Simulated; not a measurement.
# Y2Cl2Mo2O8Lu, PBE: a self-consistent calculation at fixed positions

Program: an electronic-structure code (development build), plane waves with its own PAW datasets. The cell is a crystal's, with a point defect. It was generated, and needn't be a real material.

## Input

Lengths are in Å, energies in eV and positions fractional. Keys for the starting density, mixing and convergence are left out.

```yaml
crystal:
  lattice:
    - [5.366298, 3.726983, 0.211899]
    - [5.399032, -3.773269, 0.164665]
    - [1.879925, -0.051803, -6.737984]
  atoms:
    - { symbol: "Y", position: [0.22247, 0.219353, 0.889848] }
    - { symbol: "Y", position: [0.77834, 0.781685, 0.107157] }
    - { symbol: Cl, position: [0.007449, 0.009307, 0.241057] }
    - { symbol: Cl, position: [0.995851, 0.978889, 0.749694] }
    - { symbol: Mo, position: [0.362316, 0.377052, 0.260739] }
    - { symbol: Mo, position: [0.624596, 0.631116, 0.735493] }
    - { symbol: O, position: [0.299219, 0.299728, 0.520035] }
    - { symbol: O, position: [0.712442, 0.71155, 0.469332] }
    - { symbol: O, position: [0.463909, 0.464473, 0.784451] }
    - { symbol: O, position: [0.544592, 0.534003, 0.203579] }
    - { symbol: O, position: [0.515251, 0.876062, 0.845876] }
    - { symbol: O, position: [0.117503, 0.494832, 0.153731] }
    - { symbol: O, position: [0.500011, 0.099978, 0.164257] }
    - { symbol: O, position: [0.874355, 0.507555, 0.84881] }
    - { symbol: Lu, position: [0.252917, 0.751064, 0.500382] }
kpoints:
  mp_grid: { grid: [3, 3, 3], shift: [0.5, 0.5, 0.0] }
magnetization:
  spin_polarized: false
scf:
  occupations: { method: fermi_dirac }
  lower_state_search: "off"
hamiltonian:
  pseudopotentials: { kind: paw }
  xc: pbe
basis:
  ecutwfc: 420
```

## Result

- Free energy: -39053.1386 eV per cell, -2603.5426 eV per atom (its zero depends on the PAW datasets)
- Energy extrapolated to zero smearing: -39052.9787 eV per cell
- Valence electrons: 137
- k-points at the start of the run: 14
- Spin: not polarised

Electrons near each atom are the smooth valence density's integral over a sphere (radii in Å: Y 1.40, Cl 1.28, Mo 1.40, O 0.95, Lu 1.40). The spheres may overlap, only waves up to 11 Å⁻¹ are summed, and the values aren't ionic charges.

| Atom | Electrons |
|---|---|
| Y 1 | 8.63 |
| Y 2 | 8.69 |
| Cl 3 | 6.27 |
| Cl 4 | 6.28 |
| Mo 5 | 14.16 |
| Mo 6 | 14.33 |
| O 7 | 5.69 |
| O 8 | 5.64 |
| O 9 | 5.79 |
| O 10 | 5.72 |
| O 11 | 5.74 |
| O 12 | 5.78 |
| O 13 | 5.66 |
| O 14 | 5.73 |
| Lu 15 | 22.82 |

Long-wave Fourier components of the smooth valence density, as its integral over the cell times exp(-iG·r), in electrons:

| h k l | d, Å | Re | Im |
|---|---|---|---|
| 0 0 1 | 6.799 | -5.98 | -0.41 |
| 0 1 0 | 6.112 | -17.8 | 23.9 |
| 1 0 0 | 6.082 | -18.5 | -21.8 |
| 1 1 0 | 5.235 | -0.30 | -0.09 |
| 0 1 1 | 4.921 | -6.89 | -20.7 |
| 1 0 1 | 4.846 | -5.72 | 20.7 |
| 1 1 1 | 4.718 | -0.34 | 0.68 |
| 1 0 -1 | 4.274 | 10.7 | 21.4 |
| 0 1 -1 | 4.244 | 10.5 | -19.5 |
| 1 -1 0 | 3.750 | 26.4 | 1.47 |
| 1 1 -1 | 3.745 | -51.4 | -1.65 |
| 0 0 2 | 3.400 | -10.7 | -0.67 |
| 1 -1 -1 | 3.302 | 10.4 | -0.87 |
| 1 -1 1 | 3.266 | 12.1 | 0.74 |

This state isn't known to be the ground state.
